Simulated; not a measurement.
# Cd2F3, a composed functional: a self-consistent calculation at fixed positions

Program: an electronic-structure code (development build), plane waves with its own PAW datasets. The cell is a crystal's, with a point defect. It was generated, and needn't be a real material.

## Input

Lengths are in Å, energies in eV and positions fractional. Keys for the starting density, mixing and convergence are left out.

```yaml
crystal:
  lattice:
    - [-2.666164, 0.047878, 2.717985]
    - [2.656909, -0.009412, 2.708729]
    - [-0.057291, 5.327544, 0.038466]
  atoms:
    - { symbol: Cd, position: [0.007142, 0.982456, 0.002952] }
    - { symbol: Cd, position: [0.480142, 0.498346, 0.49703] }
    - { symbol: F, position: [0.530618, 0.041285, 0.741899] }
    - { symbol: F, position: [0.962784, 0.492058, 0.769985] }
    - { symbol: F, position: [0.499897, 9.6e-05, 0.264619] }
kpoints:
  mp_grid: { grid: [5, 5, 4], shift: [0.5, 0.5, 0.0] }
magnetization:
  spin_polarized: false
scf:
  occupations: { method: fermi_dirac, width: 0.0425 }
  lower_state_search: "off"
hamiltonian:
  pseudopotentials: { kind: paw }
  xc: { exchange: r2scan, correlation: pbe }
basis:
  ecutwfc: 500
```

## Result

- Free energy: -18966.2599 eV per cell, -3793.2520 eV per atom (its zero depends on the PAW datasets)
- Energy extrapolated to zero smearing: -18966.2578 eV per cell
- Valence electrons: 61
- k-points at the start of the run: 51
- Spin: not polarised

Electrons near each atom are the smooth valence density's integral over a sphere (radii in Å: Cd 1.40, F 0.96). The spheres may overlap, only waves up to 11 Å⁻¹ are summed, and the values aren't ionic charges.

| Atom | Electrons |
|---|---|
| Cd 1 | 18.51 |
| Cd 2 | 18.55 |
| F 3 | 6.76 |
| F 4 | 6.75 |
| F 5 | 6.73 |

Long-wave Fourier components of the smooth valence density, as its integral over the cell times exp(-iG·r), in electrons:

| h k l | d, Å | Re | Im |
|---|---|---|---|
| 0 0 1 | 5.326 | -0.11 | 5.86 |
| 1 0 0 | 3.806 | -6.02 | -0.02 |
| 0 1 0 | 3.793 | 5.78 | -0.34 |
| 1 0 1 | 3.134 | 26.6 | 6.68 |
| 0 1 -1 | 3.098 | 24.1 | 7.36 |
| 0 1 1 | 3.082 | 27.5 | -3.98 |
| 1 0 -1 | 3.060 | 31.0 | -4.22 |
| 1 1 0 | 2.713 | 10.1 | 3.34 |
| 0 0 2 | 2.663 | 9.55 | 1.69 |
| 1 -1 0 | 2.661 | 9.20 | -1.79 |
| 1 1 1 | 2.432 | -0.56 | -5.68 |
| 1 1 -1 | 2.404 | 0.87 | 3.50 |
| 1 -1 1 | 2.401 | 1.20 | -8.29 |
| 1 -1 -1 | 2.360 | -1.13 | 1.92 |

This state isn't known to be the ground state.
